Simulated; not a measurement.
# Au2Sn2Nd2, a composed functional: a self-consistent calculation at fixed positions

Program: an electronic-structure code (development build), plane waves with its own PAW datasets. The cell is a known structure type with other elements put in, at an estimated volume. It was generated, and needn't be a real material.

## Input

Lengths are in Å, energies in eV and positions fractional. Keys for the starting density, mixing and convergence are left out.

```yaml
crystal:
  lattice:
    - [-2.297198, 3.621635, 3.966309]
    - [4.594395, 0.0, 0.0]
    - [2.297198, 3.621635, -3.966309]
  atoms:
    - { symbol: Au, position: [0.89909, 0.68259, 0.53391] }
    - { symbol: Au, position: [0.46609, 0.68259, 0.10091] }
    - { symbol: Sn, position: [0.3206, 0.013, 0.2946] }
    - { symbol: Sn, position: [0.7054, 0.013, 0.6794] }
    - { symbol: Nd, position: [0.3058, 0.3058, 0.6942] }
    - { symbol: Nd, position: [0.8876, 0.3876, 0.1124] }
kpoints:
  mp_grid: { grid: [4, 5, 4], shift: [0.0, 0.5, 0.0] }
magnetization:
  spin_polarized: false
scf:
  occupations: { method: cold, width: 0.1343 }
  lower_state_search: standard
hamiltonian:
  pseudopotentials: { kind: paw }
  xc: { exchange: r2scan, correlation: pbe }
basis:
  ecutwfc: 500
```

## Result

- Free energy: -53086.5932 eV per cell, -8847.7655 eV per atom (its zero depends on the PAW datasets)
- Energy extrapolated to zero smearing: -53086.5969 eV per cell
- Valence electrons: 94
- k-points at the start of the run: 27
- Spin: not polarised

Electrons near each atom are the smooth valence density's integral over a sphere (radii in Å: Au 1.40, Sn 1.40, Nd 1.40). The spheres may overlap, only waves up to 11 Å⁻¹ are summed, and the values aren't ionic charges.

| Atom | Electrons |
|---|---|
| Au 1 | 18.07 |
| Au 2 | 18.07 |
| Sn 3 | 12.58 |
| Sn 4 | 12.58 |
| Nd 5 | 11.61 |
| Nd 6 | 11.56 |

Long-wave Fourier components of the smooth valence density, as its integral over the cell times exp(-iG·r), in electrons:

| h k l | d, Å | Re | Im |
|---|---|---|---|
| 0 0 1 | 5.349 | -6.47 | -3.72 |
| 1 0 0 | 5.349 | -6.47 | 3.72 |
| 1 -1 -1 | 3.976 | -1.41 | 10.6 |
| 0 1 0 | 3.976 | -1.41 | 10.6 |
| 1 0 -1 | 3.966 | -4.48 | -10.4 |
| 0 1 1 | 3.880 | -1.09 | 0.00 |
| 1 -1 0 | 3.880 | -1.09 | 0.00 |
| 1 0 1 | 3.622 | -22.8 | 0.00 |
| 1 -1 -2 | 2.773 | -13.7 | -4.53 |
| 0 1 -1 | 2.773 | -13.7 | -4.53 |
| 2 -1 -1 | 2.773 | -13.7 | -4.53 |
| 1 1 0 | 2.773 | -13.7 | -4.53 |
| 0 1 2 | 2.677 | -9.25 | 25.4 |
| 1 1 1 | 2.677 | -9.25 | -25.4 |

This state isn't known to be the ground state.
